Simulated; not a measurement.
# Sn3Ti3Co3SiLiGa, a composed functional: a self-consistent calculation at fixed positions

Program: an electronic-structure code (development build), plane waves with its own PAW datasets. The cell is a stack of two films. It was generated, and needn't be a real material.

## Input

Lengths are in Å, energies in eV and positions fractional. Keys for the starting density, mixing and convergence are left out.

```yaml
crystal:
  lattice:
    - [4.257582, -0.041224, 0.01576]
    - [2.164492, -3.679353, 0.024258]
    - [0.054043, -0.064849, 14.674449]
  atoms:
    - { symbol: Sn, position: [0.730344, 0.583586, 0.163577] }
    - { symbol: Sn, position: [0.015577, 0.951259, 0.410786] }
    - { symbol: Sn, position: [0.391787, 0.327892, 0.644181] }
    - { symbol: Ti, position: [0.376169, 0.288627, 0.114102] }
    - { symbol: Ti, position: [0.681377, 0.566621, 0.3425] }
    - { symbol: Ti, position: [0.006619, 0.945974, 0.588428] }
    - { symbol: Co, position: [0.102618, 0.919365, 0.067747] }
    - { symbol: Co, position: [0.422257, 0.231792, 0.288608] }
    - { symbol: Co, position: [0.706384, 0.667495, 0.523167] }
    - { symbol: Si, position: [0.653486, 0.312919, 0.763496] }
    - { symbol: Li, position: [0.298545, 0.086416, 0.895548] }
    - { symbol: Ga, position: [0.625568, 0.351629, 0.943029] }
kpoints:
  mp_grid: { grid: [5, 5, 2], shift: [0.5, 0.5, 0.0] }
magnetization:
  spin_polarized: false
scf:
  occupations: { method: fermi_dirac }
  lower_state_search: "off"
hamiltonian:
  pseudopotentials: { kind: paw }
  xc:
    exchange: { pbe: { weight: 1.0, kappa: 1.008, mu: 0.1484 } }
    correlation: lyp
basis:
  ecutwfc: 420
```

## Result

- Free energy: -45192.1283 eV per cell, -3766.0107 eV per atom (its zero depends on the PAW datasets)
- Energy extrapolated to zero smearing: -45191.9533 eV per cell
- Valence electrons: 149
- k-points at the start of the run: 26
- Spin: not polarised

Electrons near each atom are the smooth valence density's integral over a sphere (radii in Å: Sn 1.40, Ti 1.40, Co 1.39, Si 1.40, Li 1.40, Ga 1.40). The spheres may overlap, only waves up to 11 Å⁻¹ are summed, and the values aren't ionic charges.

| Atom | Electrons |
|---|---|
| Sn 1 | 12.64 |
| Sn 2 | 12.59 |
| Sn 3 | 12.93 |
| Ti 4 | 11.28 |
| Ti 5 | 11.22 |
| Ti 6 | 11.29 |
| Co 7 | 16.66 |
| Co 8 | 16.62 |
| Co 9 | 16.59 |
| Si 10 | 3.53 |
| Li 11 | 2.73 |
| Ga 12 | 11.95 |

Long-wave Fourier components of the smooth valence density, as its integral over the cell times exp(-iG·r), in electrons:

| h k l | d, Å | Re | Im |
|---|---|---|---|
| 0 0 1 | 14.674 | -11.2 | -30.2 |
| 0 0 2 | 7.337 | 17.0 | -20.7 |
| 0 0 3 | 4.891 | 9.89 | 5.42 |
| 1 1 0 | 3.711 | 14.0 | 4.13 |
| 0 0 4 | 3.668 | -19.9 | -17.6 |
| 0 1 0 | 3.658 | -3.47 | -8.40 |
| 1 0 0 | 3.649 | -13.7 | 8.92 |
| 1 1 1 | 3.607 | 7.62 | 9.86 |
| 1 1 -1 | 3.588 | 18.9 | -6.76 |
| 0 1 1 | 3.557 | 0.84 | -14.5 |
| 1 0 1 | 3.542 | -3.51 | -8.47 |
| 0 1 -1 | 3.542 | -0.73 | -17.2 |
| 1 0 -1 | 3.539 | -4.62 | -17.2 |
| 1 1 2 | 3.326 | 27.1 | -7.72 |

This state isn't known to be the ground state.
